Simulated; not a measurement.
# F12Bi2AgAs, r2SCAN: a self-consistent calculation at fixed positions

Program: an electronic-structure code (development build), plane waves with its own PAW datasets. The cell is a crystal's, with a point defect. It was generated, and needn't be a real material.

## Input

Lengths are in Å, energies in eV and positions fractional. Keys for the starting density, mixing and convergence are left out.

```yaml
crystal:
  lattice:
    - [5.338668, 0.003571, -0.003437]
    - [2.408555, 5.206724, 0.001257]
    - [0.16657, 2.363189, 8.838494]
  atoms:
    - { symbol: F, position: [0.311616, 0.216959, 0.237207] }
    - { symbol: F, position: [0.661944, 0.801158, 0.774291] }
    - { symbol: F, position: [0.130162, 0.77267, 0.286821] }
    - { symbol: F, position: [0.850136, 0.201613, 0.713522] }
    - { symbol: F, position: [0.65546, 0.768957, 0.110637] }
    - { symbol: F, position: [0.313583, 0.227805, 0.875571] }
    - { symbol: F, position: [0.827242, 0.237352, 0.350193] }
    - { symbol: F, position: [0.237408, 0.73023, 0.64402] }
    - { symbol: Bi, position: [0.701404, 0.056668, 0.212875] }
    - { symbol: Bi, position: [0.249994, 0.993436, 0.799331] }
    - { symbol: F, position: [0.666365, 0.768839, 0.426408] }
    - { symbol: F, position: [0.362585, 0.223614, 0.600516] }
    - { symbol: F, position: [0.748584, 0.261684, 0.050033] }
    - { symbol: F, position: [0.218417, 0.752406, 0.981434] }
    - { symbol: Ag, position: [0.48743, 0.514246, 0.485008] }
    - { symbol: As, position: [0.089508, 0.417736, 0.368395] }
kpoints:
  mp_grid: { grid: [4, 4, 2], shift: [0.5, 0.0, 0.0] }
magnetization:
  spin_polarized: false
scf:
  occupations: { method: fermi_dirac }
  lower_state_search: "off"
hamiltonian:
  pseudopotentials: { kind: paw }
  xc: r2scan
basis:
  ecutwfc: 500
```

## Result

- Free energy: -46997.1518 eV per cell, -2937.3220 eV per atom (its zero depends on the PAW datasets)
- Energy extrapolated to zero smearing: -46997.1124 eV per cell
- Valence electrons: 148
- k-points at the start of the run: 16
- Spin: not polarised

Electrons near each atom are the smooth valence density's integral over a sphere (radii in Å: F 0.96, Bi 1.40, Ag 1.40, As 1.40). The spheres may overlap, only waves up to 11 Å⁻¹ are summed, and the values aren't ionic charges.

| Atom | Electrons |
|---|---|
| F 1 | 6.84 |
| F 2 | 6.67 |
| F 3 | 6.73 |
| F 4 | 6.69 |
| F 5 | 6.67 |
| F 6 | 6.82 |
| F 7 | 6.76 |
| F 8 | 6.66 |
| Bi 9 | 13.68 |
| Bi 10 | 13.34 |
| F 11 | 6.74 |
| F 12 | 6.71 |
| F 13 | 6.91 |
| F 14 | 6.72 |
| Ag 15 | 18.11 |
| As 16 | 13.70 |

Long-wave Fourier components of the smooth valence density, as its integral over the cell times exp(-iG·r), in electrons:

| h k l | d, Å | Re | Im |
|---|---|---|---|
| 0 0 1 | 8.837 | -17.9 | -12.1 |
| 0 1 0 | 5.028 | 3.99 | -7.53 |
| 0 1 1 | 4.956 | 21.7 | 13.0 |
| 1 0 0 | 4.822 | -15.3 | -8.28 |
| 1 1 0 | 4.604 | 5.02 | 0.82 |
| 0 0 2 | 4.419 | -12.4 | 13.5 |
| 1 0 -1 | 4.414 | -13.2 | 10.8 |
| 1 1 1 | 4.351 | 13.7 | 4.03 |
| 1 0 1 | 4.072 | 24.3 | -2.23 |
| 0 1 -1 | 3.952 | 31.1 | -7.95 |
| 1 1 -1 | 3.859 | -22.5 | -6.82 |
| 0 1 2 | 3.850 | -30.4 | -1.04 |
| 1 1 2 | 3.449 | 27.2 | -13.4 |
| 1 0 -2 | 3.425 | -28.9 | -11.3 |

This state isn't known to be the ground state.
